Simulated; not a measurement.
# GeSrP2O8, r2SCAN: a self-consistent calculation at fixed positions

Program: an electronic-structure code (development build), plane waves with its own PAW datasets. The cell is strained, with displaced atoms. It was generated, and needn't be a real material.

## Input

Lengths are in Å, energies in eV and positions fractional. Keys for the starting density, mixing and convergence are left out.

```yaml
crystal:
  lattice:
    - [4.059526, 2.449904, 0.134867]
    - [4.110507, -2.528998, 0.146253]
    - [0.279144, 0.011232, -7.630009]
  atoms:
    - { symbol: Ge, position: [0.986591, 0.009646, 0.998312] }
    - { symbol: Sr, position: [0.01166, 0.983959, 0.495085] }
    - { symbol: P, position: [0.352246, 0.36253, 0.78832] }
    - { symbol: P, position: [0.626509, 0.639246, 0.221403] }
    - { symbol: O, position: [0.235102, 0.232023, 0.946238] }
    - { symbol: O, position: [0.770815, 0.75126, 0.045533] }
    - { symbol: O, position: [0.299371, 0.321572, 0.607913] }
    - { symbol: O, position: [0.692089, 0.690057, 0.390139] }
    - { symbol: O, position: [0.715125, 0.243628, 0.817156] }
    - { symbol: O, position: [0.749661, 0.279093, 0.180145] }
    - { symbol: O, position: [0.275735, 0.755656, 0.186894] }
    - { symbol: O, position: [0.229074, 0.737841, 0.803529] }
kpoints:
  mp_grid: { grid: [4, 4, 3], shift: [0.0, 0.0, 0.0] }
magnetization:
  spin_polarized: false
scf:
  occupations: { method: fermi_dirac }
  lower_state_search: "off"
hamiltonian:
  pseudopotentials: { kind: paw }
  xc: r2scan
basis:
  ecutwfc: 500
```

## Result

- Free energy: -13932.3622 eV per cell, -1161.0302 eV per atom (its zero depends on the PAW datasets)
- Energy extrapolated to zero smearing: -13932.3622 eV per cell
- Valence electrons: 82
- k-points at the start of the run: 26
- Spin: not polarised

Electrons near each atom are the smooth valence density's integral over a sphere (radii in Å: Ge 1.40, Sr 1.40, P 1.39, O 0.95). The spheres may overlap, only waves up to 11 Å⁻¹ are summed, and the values aren't ionic charges.

| Atom | Electrons |
|---|---|
| Ge 1 | 13.83 |
| Sr 2 | 7.92 |
| P 3 | 9.64 |
| P 4 | 9.89 |
| O 5 | 5.90 |
| O 6 | 5.79 |
| O 7 | 6.02 |
| O 8 | 6.09 |
| O 9 | 5.96 |
| O 10 | 5.93 |
| O 11 | 5.99 |
| O 12 | 5.87 |

Long-wave Fourier components of the smooth valence density, as the integral over the cell of the density times exp(-iG·r), in electrons:

| h k l | d, Å | Re | Im |
|---|---|---|---|
| 0 0 1 | 7.635 | 17.2 | 0.26 |
| 0 1 0 | 4.290 | 9.33 | 0.30 |
| 1 0 0 | 4.214 | 10.2 | 0.12 |
| 1 1 0 | 4.087 | 18.5 | 0.57 |
| 0 0 2 | 3.817 | 8.26 | 0.69 |
| 0 1 -1 | 3.743 | -4.86 | -2.23 |
| 0 1 1 | 3.737 | 19.7 | -1.43 |
| 1 0 1 | 3.696 | 19.7 | 2.64 |
| 1 0 -1 | 3.683 | -5.30 | 1.26 |
| 1 1 1 | 3.606 | -3.20 | -0.47 |
| 1 1 -1 | 3.600 | 19.9 | 0.33 |
| 0 1 -2 | 2.854 | 17.0 | -2.19 |
| 0 1 2 | 2.849 | 13.4 | 0.57 |
| 1 0 2 | 2.835 | 13.2 | 1.69 |

This state isn't known to be the ground state.
